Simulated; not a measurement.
# Ti2As2, PBE +U: a self-consistent calculation at fixed positions

Program: an electronic-structure code (development build), plane waves with its own PAW datasets. The cell is a known structure type with other elements put in, at an estimated volume. It was generated, and needn't be a real material.

## Input

Lengths are in Å, energies in eV and positions fractional. Keys for the starting density, mixing and convergence are left out.

```yaml
crystal:
  lattice:
    - [2.83989502, 2.83989502, 0.0]
    - [-2.83989502, 2.83989502, 0.0]
    - [0.0, 0.0, 5.67979004]
  atoms:
    - { symbol: Ti, position: [0.0, 0.0, 0.0], spin: 1.0 }
    - { symbol: Ti, position: [0.5, 0.5, 0.5], spin: 1.0 }
    - { symbol: As, position: [0.5, 0.0, 0.25] }
    - { symbol: As, position: [0.0, 0.5, 0.75] }
kpoints:
  mp_grid: { grid: [5, 5, 3], shift: [0.0, 0.0, 0.0] }
magnetization:
  spin_polarized: true
scf:
  occupations: { method: gaussian, width: 0.0542 }
hamiltonian:
  pseudopotentials: { kind: paw }
  xc: pbe
  hubbard:
    projectors: all-electron-ortho-atomic
    sites: [{ species: Ti, l: d, u_eff: 5.13 }]
basis:
  ecutwfc: 420
```

## Result

- Free energy: -14704.5678 eV per cell, -3676.1420 eV per atom (its zero depends on the PAW datasets)
- Energy extrapolated to zero smearing: -14704.5678 eV per cell
- Valence electrons: 54
- k-points at the start of the run: 38 (the crystal's symmetry wasn't imposed)
- Spin: collinear
- Total spin moment of the cell: about 2.0 μB

Electrons near each atom are the smooth valence density's integral over a sphere (radii in Å: Ti 1.40, As 1.40). The spheres may overlap, only waves up to 11 Å⁻¹ are summed, and the values aren't ionic charges. The spin moments are the program's own, from other spheres that don't overlap.

| Atom | Electrons | Spin moment, μB |
|---|---|---|
| Ti 1 | 10.91 | 1.04 |
| Ti 2 | 10.91 | 1.04 |
| As 3 | 14.48 | -0.16 |
| As 4 | 14.48 | -0.16 |

Long-wave Fourier components of the smooth valence density, as its integral over the cell times exp(-iG·r), in electrons:

| h k l | d, Å | Re | Im |
|---|---|---|---|
| 0 1 1 | 3.279 | 15.4 | -21.6 |
| 0 1 -1 | 3.279 | 15.4 | 21.6 |
| 1 0 1 | 3.279 | 15.4 | 21.6 |
| 1 0 -1 | 3.279 | 15.4 | -21.6 |
| 0 0 2 | 2.840 | -5.50 | 0.00 |
| 1 1 0 | 2.840 | -5.73 | 0.00 |
| 1 -1 0 | 2.840 | -5.51 | 0.00 |
| 0 2 0 | 2.008 | 24.0 | 0.00 |
| 1 1 2 | 2.008 | 24.0 | 0.00 |
| 1 1 -2 | 2.008 | 24.0 | 0.00 |
| 1 -1 2 | 2.008 | 24.3 | 0.00 |
| 1 -1 -2 | 2.008 | 24.3 | 0.00 |
| 2 0 0 | 2.008 | 24.0 | 0.00 |
| 0 1 3 | 1.712 | 7.78 | 11.8 |

A later search on this cell and these settings reached a lower state, so the state above isn't the ground state.
